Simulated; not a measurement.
# Ag6S8P2, a composed functional: a self-consistent calculation at fixed positions

Program: an electronic-structure code (development build), plane waves with its own PAW datasets. The cell is disordered. It was generated, and needn't be a real material.

## Input

Lengths are in Å, energies in eV and positions fractional. Keys for the starting density, mixing and convergence are left out.

```yaml
crystal:
  lattice:
    - [6.194271, 4.731169, 0.555922]
    - [-1.850945, 6.495435, -0.038487]
    - [1.797475, -0.548034, 7.681076]
  atoms:
    - { symbol: Ag, position: [0.742361, 0.206221, 0.300823] }
    - { symbol: Ag, position: [0.993177, 0.088487, 0.706268] }
    - { symbol: Ag, position: [0.964638, 0.512991, 0.125705] }
    - { symbol: Ag, position: [0.682283, 0.88187, 0.754114] }
    - { symbol: Ag, position: [0.290182, 0.493564, 0.439057] }
    - { symbol: Ag, position: [0.527773, 0.39549, 0.717771] }
    - { symbol: S, position: [0.304562, 0.610853, 0.088111] }
    - { symbol: S, position: [0.91754, 0.448964, 0.525075] }
    - { symbol: S, position: [0.45426, 0.191052, 0.092805] }
    - { symbol: S, position: [0.582379, 0.659096, 0.470707] }
    - { symbol: S, position: [0.681176, 0.395515, 0.008644] }
    - { symbol: S, position: [0.463712, 0.067076, 0.496185] }
    - { symbol: S, position: [0.004033, 0.840163, 0.371801] }
    - { symbol: S, position: [0.280276, 0.179517, 0.841477] }
    - { symbol: P, position: [0.179616, 0.099533, 0.285669] }
    - { symbol: P, position: [0.542269, 0.807699, 0.180201] }
kpoints:
  mp_grid: { grid: [3, 3, 3], shift: [0.0, 0.0, 0.5] }
magnetization:
  spin_polarized: false
scf:
  occupations: { method: fermi_dirac, width: 0.0562 }
  lower_state_search: "off"
hamiltonian:
  pseudopotentials: { kind: paw }
  xc: { exchange: { rpbe: 0.78, rpw86: 0.22 }, correlation: lda }
basis:
  ecutwfc: 420
```

## Result

- Free energy: -54903.6506 eV per cell, -3431.4782 eV per atom (its zero depends on the PAW datasets)
- Energy extrapolated to zero smearing: -54903.6043 eV per cell
- Valence electrons: 172
- k-points at the start of the run: 14
- Spin: not polarised

Electrons near each atom are the smooth valence density's integral over a sphere (radii in Å: Ag 1.40, S 1.32, P 1.39). The spheres may overlap, only waves up to 11 Å⁻¹ are summed, and the values aren't ionic charges.

| Atom | Electrons |
|---|---|
| Ag 1 | 17.86 |
| Ag 2 | 17.81 |
| Ag 3 | 17.81 |
| Ag 4 | 17.81 |
| Ag 5 | 17.86 |
| Ag 6 | 17.85 |
| S 7 | 5.08 |
| S 8 | 5.11 |
| S 9 | 5.13 |
| S 10 | 5.14 |
| S 11 | 5.16 |
| S 12 | 5.12 |
| S 13 | 5.13 |
| S 14 | 5.07 |
| P 15 | 4.00 |
| P 16 | 4.07 |

Long-wave Fourier components of the smooth valence density, as the integral over the cell of the density times exp(-iG·r), in electrons:

| h k l | d, Å | Re | Im |
|---|---|---|---|
| 0 0 1 | 7.527 | -18.8 | 2.60 |
| 1 0 0 | 6.990 | -6.91 | 18.5 |
| 0 1 0 | 6.120 | -15.3 | -26.4 |
| 1 0 1 | 6.024 | -1.82 | -7.43 |
| 1 1 0 | 5.951 | 9.86 | 18.2 |
| 0 1 -1 | 5.396 | -2.04 | -19.4 |
| 1 1 1 | 4.696 | -15.0 | -6.99 |
| 1 1 -1 | 4.641 | -22.5 | -15.0 |
| 1 0 -1 | 4.532 | 13.1 | 19.3 |
| 0 1 1 | 4.289 | -2.04 | 25.7 |
| 1 -1 1 | 3.978 | -19.3 | 30.1 |
| 1 -1 0 | 3.889 | 3.59 | 15.4 |
| 1 0 2 | 3.781 | 4.83 | -42.8 |
| 0 0 2 | 3.764 | -30.2 | -8.70 |

This state isn't known to be the ground state.
